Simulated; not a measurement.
# Tm4, RPBE: a self-consistent calculation at fixed positions

Program: an electronic-structure code (development build), plane waves with its own PAW datasets. The cell is strained, with displaced atoms. It was generated, and needn't be a real material.

## Input

Lengths are in Å, energies in eV and positions fractional. Keys for the starting density, mixing and convergence are left out.

```yaml
crystal:
  lattice:
    - [5.212933, 2.84925, 0.08818]
    - [-1.841077, 3.028402, 0.086289]
    - [0.001485, 0.157309, 5.454378]
  atoms:
    - { symbol: Tm, position: [0.181457, 0.48825, 0.232365] }
    - { symbol: Tm, position: [0.662486, 0.992325, 0.245526] }
    - { symbol: Tm, position: [0.338261, 0.015709, 0.755396] }
    - { symbol: Tm, position: [0.824909, 0.466591, 0.746087] }
kpoints:
  mp_grid: { grid: [3, 5, 4], shift: [0.5, 0.5, 0.5] }
magnetization:
  spin_polarized: false
scf:
  occupations: { method: cold, width: 0.2154 }
  lower_state_search: "off"
hamiltonian:
  pseudopotentials: { kind: paw }
  xc: rpbe
basis:
  ecutwfc: 420
```

## Result

- Free energy: -51691.3491 eV per cell, -12922.8373 eV per atom (its zero depends on the PAW datasets)
- Energy extrapolated to zero smearing: -51691.5438 eV per cell
- Valence electrons: 92
- k-points at the start of the run: 30
- Spin: not polarised

Electrons near each atom are the smooth valence density's integral over a sphere (radii in Å: Tm 1.40). The spheres may overlap, only waves up to 11 Å⁻¹ are summed, and the values aren't ionic charges.

| Atom | Electrons |
|---|---|
| Tm 1 | 20.95 |
| Tm 2 | 20.96 |
| Tm 3 | 20.97 |
| Tm 4 | 20.94 |

Long-wave Fourier components of the smooth valence density, as its integral over the cell times exp(-iG·r), in electrons:

| h k l | d, Å | Re | Im |
|---|---|---|---|
| 1 0 0 | 5.932 | -3.67 | -0.31 |
| 0 0 1 | 5.447 | 2.99 | 0.12 |
| 1 0 1 | 4.076 | -1.65 | -1.70 |
| 1 0 -1 | 3.951 | 1.72 | -2.92 |
| 0 1 0 | 3.537 | 0.33 | -5.69 |
| 1 -1 0 | 3.103 | -30.4 | 2.22 |
| 0 1 1 | 3.037 | 4.08 | 0.06 |
| 1 1 0 | 2.977 | -29.9 | -0.91 |
| 2 0 0 | 2.966 | -33.4 | 0.84 |
| 0 1 -1 | 2.901 | -4.72 | -0.22 |
| 1 -1 -1 | 2.729 | -52.6 | 5.33 |
| 0 0 2 | 2.724 | -59.0 | -3.83 |
| 1 1 1 | 2.678 | 49.6 | 4.34 |
| 1 -1 1 | 2.665 | 50.3 | -1.83 |

This state isn't known to be the ground state.
